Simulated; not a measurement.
# S8Cu2K2Yb4, a composed functional: a self-consistent calculation at fixed positions

Program: an electronic-structure code (development build), plane waves with its own PAW datasets. The cell is a known structure type with other elements put in, at an estimated volume. It was generated, and needn't be a real material.

## Input

Lengths are in Å, energies in eV and positions fractional. Keys for the starting density, mixing and convergence are left out.

```yaml
crystal:
  lattice:
    - [3.99323, 0.0, 0.0]
    - [1.996615, -6.762914, 0.0]
    - [0.0, 0.0, -13.705231]
  atoms:
    - { symbol: S, position: [0.43118, 0.13764, 0.75] }
    - { symbol: S, position: [0.56882, 0.86236, 0.25] }
    - { symbol: S, position: [0.0, 0.0, 0.0] }
    - { symbol: S, position: [0.0, 0.0, 0.5] }
    - { symbol: S, position: [0.26365, 0.4727, 0.38627] }
    - { symbol: S, position: [0.73635, 0.5273, 0.88627] }
    - { symbol: S, position: [0.73635, 0.5273, 0.61373] }
    - { symbol: S, position: [0.26365, 0.4727, 0.11373] }
    - { symbol: Cu, position: [0.83757, 0.32486, 0.75] }
    - { symbol: Cu, position: [0.16243, 0.67514, 0.25] }
    - { symbol: K, position: [0.10787, 0.78426, 0.75] }
    - { symbol: K, position: [0.89213, 0.21574, 0.25] }
    - { symbol: Yb, position: [0.36572, 0.26856, 0.93756] }
    - { symbol: Yb, position: [0.63428, 0.73144, 0.43756] }
    - { symbol: Yb, position: [0.63428, 0.73144, 0.06244] }
    - { symbol: Yb, position: [0.36572, 0.26856, 0.56244] }
kpoints:
  mp_grid: { grid: [5, 3, 2], shift: [0.5, 0.0, 0.0] }
magnetization:
  spin_polarized: false
scf:
  occupations: { method: fermi_dirac }
  lower_state_search: "off"
hamiltonian:
  pseudopotentials: { kind: paw }
  xc:
    exchange: { pbe: { weight: 1.0, kappa: 1.07, mu: 0.2723 } }
    correlation: { pbe: { weight: 1.0, beta: 0.0725 } }
basis:
  ecutwfc: 420
```

## Result

- Free energy: -79217.0654 eV per cell, -4951.0666 eV per atom (its zero depends on the PAW datasets)
- Energy extrapolated to zero smearing: -79216.6641 eV per cell
- Valence electrons: 200
- k-points at the start of the run: 16
- Spin: not polarised

Electrons near each atom are the smooth valence density's integral over a sphere (radii in Å: S 1.32, Cu 1.40, K 1.40, Yb 1.40). The spheres may overlap, only waves up to 11 Å⁻¹ are summed, and the values aren't ionic charges.

| Atom | Electrons |
|---|---|
| S 1 | 5.43 |
| S 2 | 5.43 |
| S 3 | 5.35 |
| S 4 | 5.35 |
| S 5 | 5.43 |
| S 6 | 5.43 |
| S 7 | 5.43 |
| S 8 | 5.43 |
| Cu 9 | 18.65 |
| Cu 10 | 18.65 |
| K 11 | 7.85 |
| K 12 | 7.85 |
| Yb 13 | 21.96 |
| Yb 14 | 21.96 |
| Yb 15 | 21.96 |
| Yb 16 | 21.96 |

Long-wave Fourier components of the smooth valence density, as its integral over the cell times exp(-iG·r), in electrons:

| h k l | d, Å | Re | Im |
|---|---|---|---|
| 0 0 2 | 6.853 | 13.5 | 0.00 |
| 0 1 0 | 6.763 | -26.3 | 0.00 |
| 0 1 1 | 6.065 | 54.4 | 0.00 |
| 0 1 -1 | 6.065 | -54.4 | 0.00 |
| 0 1 2 | 4.814 | 6.44 | 0.00 |
| 0 1 -2 | 4.814 | 6.44 | 0.00 |
| 1 0 0 | 3.830 | -23.5 | 0.00 |
| 1 1 0 | 3.830 | -23.5 | 0.00 |
| 0 1 3 | 3.786 | 43.4 | 0.00 |
| 0 1 -3 | 3.786 | -43.4 | 0.00 |
| 1 0 1 | 3.688 | -4.88 | 0.00 |
| 1 0 -1 | 3.688 | 4.88 | 0.00 |
| 1 1 1 | 3.688 | 4.88 | 0.00 |
| 1 1 -1 | 3.688 | -4.88 | 0.00 |

This state isn't known to be the ground state.
